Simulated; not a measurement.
# OF2KMn, PBE0: a self-consistent calculation at fixed positions

Program: an electronic-structure code (development build), plane waves with its own PAW datasets. The cell is a crystal's, with a point defect. It was generated, and needn't be a real material.

## Input

Lengths are in Å, energies in eV and positions fractional. Keys for the starting density, mixing and convergence are left out.

```yaml
crystal:
  lattice:
    - [4.192487, 0.086087, -0.012916]
    - [0.086087, 4.177517, -0.011984]
    - [-0.012916, -0.011984, 4.003322]
  atoms:
    - { symbol: O, position: [0.486034, 0.998487, 0.998637] }
    - { symbol: F, position: [0.003889, 0.498136, 0.985273] }
    - { symbol: F, position: [0.999943, 0.998943, 0.510351] }
    - { symbol: K, position: [0.500044, 0.500513, 0.497342] }
    - { symbol: Mn, position: [0.999948, 0.991072, 0.986686], spin: 4.5 }
kpoints:
  mp_grid: { grid: [4, 4, 5], shift: [0, 0, 0] }
magnetization:
  spin_polarized: true
scf:
  occupations: { method: gaussian, width: 0.0284 }
hamiltonian:
  pseudopotentials: { kind: paw }
  xc: pbe0
basis:
  ecutwfc: 420
```

## Result

- Free energy: -7623.8604 eV per cell, -1524.7721 eV per atom (its zero depends on the PAW datasets)
- Energy extrapolated to zero smearing: -7623.8603 eV per cell
- Valence electrons: 44
- k-points at the start of the run: 42
- Spin: collinear
- Total spin moment of the cell: about 4.0 μB

Electrons near each atom are the smooth valence density's integral over a sphere (radii in Å: O 0.95, F 0.96, K 1.40, Mn 1.40). The spheres may overlap, only waves up to 11 Å⁻¹ are summed, and the values aren't ionic charges. The spin moments are the program's own, from other spheres that don't overlap.

| Atom | Electrons | Spin moment, μB |
|---|---|---|
| O 1 | 5.55 | -0.35 |
| F 2 | 6.76 | 0.05 |
| F 3 | 6.79 | 0.05 |
| K 4 | 7.84 | 0.00 |
| Mn 5 | 14.35 | 3.66 |

Long-wave Fourier components of the smooth valence density, as its integral over the cell times exp(-iG·r), in electrons:

| h k l | d, Å | Re | Im |
|---|---|---|---|
| 1 0 0 | 4.190 | 12.6 | -0.62 |
| 0 1 0 | 4.175 | 10.7 | 0.71 |
| 0 0 1 | 4.003 | 10.6 | 1.90 |
| 1 1 0 | 3.020 | 10.7 | 0.22 |
| 1 0 -1 | 2.903 | 10.5 | -2.28 |
| 1 -1 0 | 2.898 | 10.4 | -0.74 |
| 0 1 -1 | 2.898 | 8.44 | -0.32 |
| 1 0 1 | 2.886 | 10.4 | 1.22 |
| 0 1 1 | 2.881 | 8.30 | 1.30 |
| 1 1 -1 | 2.421 | -8.43 | -0.35 |
| 1 1 1 | 2.401 | -8.43 | 0.69 |
| 1 -1 -1 | 2.348 | -8.17 | -1.10 |
| 1 -1 1 | 2.347 | -8.12 | -0.08 |
| 2 0 0 | 2.095 | 22.7 | 0.37 |

This state isn't known to be the ground state.
